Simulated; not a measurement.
# Na4S4C4N4, a composed functional: a self-consistent calculation at fixed positions

Program: an electronic-structure code (development build), plane waves with its own PAW datasets. The cell matches entry 2106742 of the Crystallography Open Database, at 1.030 times its volume per atom.

## Input

Lengths are in Å, energies in eV and positions fractional. Keys for the starting density, mixing and convergence are left out.

```yaml
crystal:
  lattice:
    - [13.512234, 0.0, 0.0]
    - [0.0, 4.130421, 0.0]
    - [0.0, 0.0, 5.715938]
  atoms:
    - { symbol: Na, position: [0.3919, 0.25, 0.9337] }
    - { symbol: Na, position: [0.1081, 0.75, 0.4337] }
    - { symbol: Na, position: [0.8919, 0.25, 0.5663] }
    - { symbol: Na, position: [0.6081, 0.75, 0.0663] }
    - { symbol: S, position: [0.1856, 0.25, 0.1137] }
    - { symbol: S, position: [0.3144, 0.75, 0.6137] }
    - { symbol: S, position: [0.6856, 0.25, 0.3863] }
    - { symbol: S, position: [0.8144, 0.75, 0.8863] }
    - { symbol: C, position: [0.1127, 0.25, 0.8758] }
    - { symbol: C, position: [0.3873, 0.75, 0.3758] }
    - { symbol: C, position: [0.6127, 0.25, 0.6242] }
    - { symbol: C, position: [0.8873, 0.75, 0.1242] }
    - { symbol: "N", position: [0.0627, 0.25, 0.7066] }
    - { symbol: "N", position: [0.4373, 0.75, 0.2066] }
    - { symbol: "N", position: [0.5627, 0.25, 0.7934] }
    - { symbol: "N", position: [0.9373, 0.75, 0.2934] }
kpoints:
  mp_grid: { grid: [2, 4, 3], shift: [0.0, 0.0, 0.0] }
magnetization:
  spin_polarized: false
scf:
  occupations: { method: fermi_dirac }
  lower_state_search: "off"
hamiltonian:
  pseudopotentials: { kind: paw }
  xc: { exchange: r2scan, correlation: pbe }
basis:
  ecutwfc: 500
```

## Result

- Free energy: -12131.1820 eV per cell, -758.1989 eV per atom (its zero depends on the PAW datasets)
- Energy extrapolated to zero smearing: -12131.1820 eV per cell
- Valence electrons: 96
- k-points at the start of the run: 12
- Spin: not polarised

Electrons near each atom are the smooth valence density's integral over a sphere (radii in Å: Na 1.40, S 1.32, C 1.06, N 1.02). The spheres may overlap, only waves up to 11 Å⁻¹ are summed, and the values aren't ionic charges.

| Atom | Electrons |
|---|---|
| Na 1 | 8.21 |
| Na 2 | 8.21 |
| Na 3 | 8.21 |
| Na 4 | 8.21 |
| S 5 | 5.62 |
| S 6 | 5.62 |
| S 7 | 5.62 |
| S 8 | 5.62 |
| C 9 | 4.74 |
| C 10 | 4.74 |
| C 11 | 4.74 |
| C 12 | 4.74 |
| N 13 | 5.33 |
| N 14 | 5.33 |
| N 15 | 5.33 |
| N 16 | 5.33 |

Long-wave Fourier components of the smooth valence density, as its integral over the cell times exp(-iG·r), in electrons:

| h k l | d, Å | Re | Im |
|---|---|---|---|
| 2 0 0 | 6.756 | 8.17 | 0.00 |
| 1 0 1 | 5.264 | -14.4 | 0.00 |
| 1 0 -1 | 5.264 | -14.4 | 0.00 |
| 2 0 1 | 4.364 | -0.18 | 0.00 |
| 2 0 -1 | 4.364 | 0.18 | 0.00 |
| 3 0 1 | 3.538 | -3.27 | 0.00 |
| 3 0 -1 | 3.538 | -3.27 | 0.00 |
| 2 1 0 | 3.524 | -2.87 | 0.00 |
| 2 -1 0 | 3.524 | 2.87 | 0.00 |
| 4 0 0 | 3.378 | -35.2 | 0.00 |
| 0 1 1 | 3.348 | 24.5 | 0.00 |
| 0 1 -1 | 3.348 | -24.5 | 0.00 |
| 1 1 1 | 3.250 | -26.8 | 0.00 |
| 1 1 -1 | 3.250 | -26.8 | 0.00 |

This state isn't known to be the ground state.
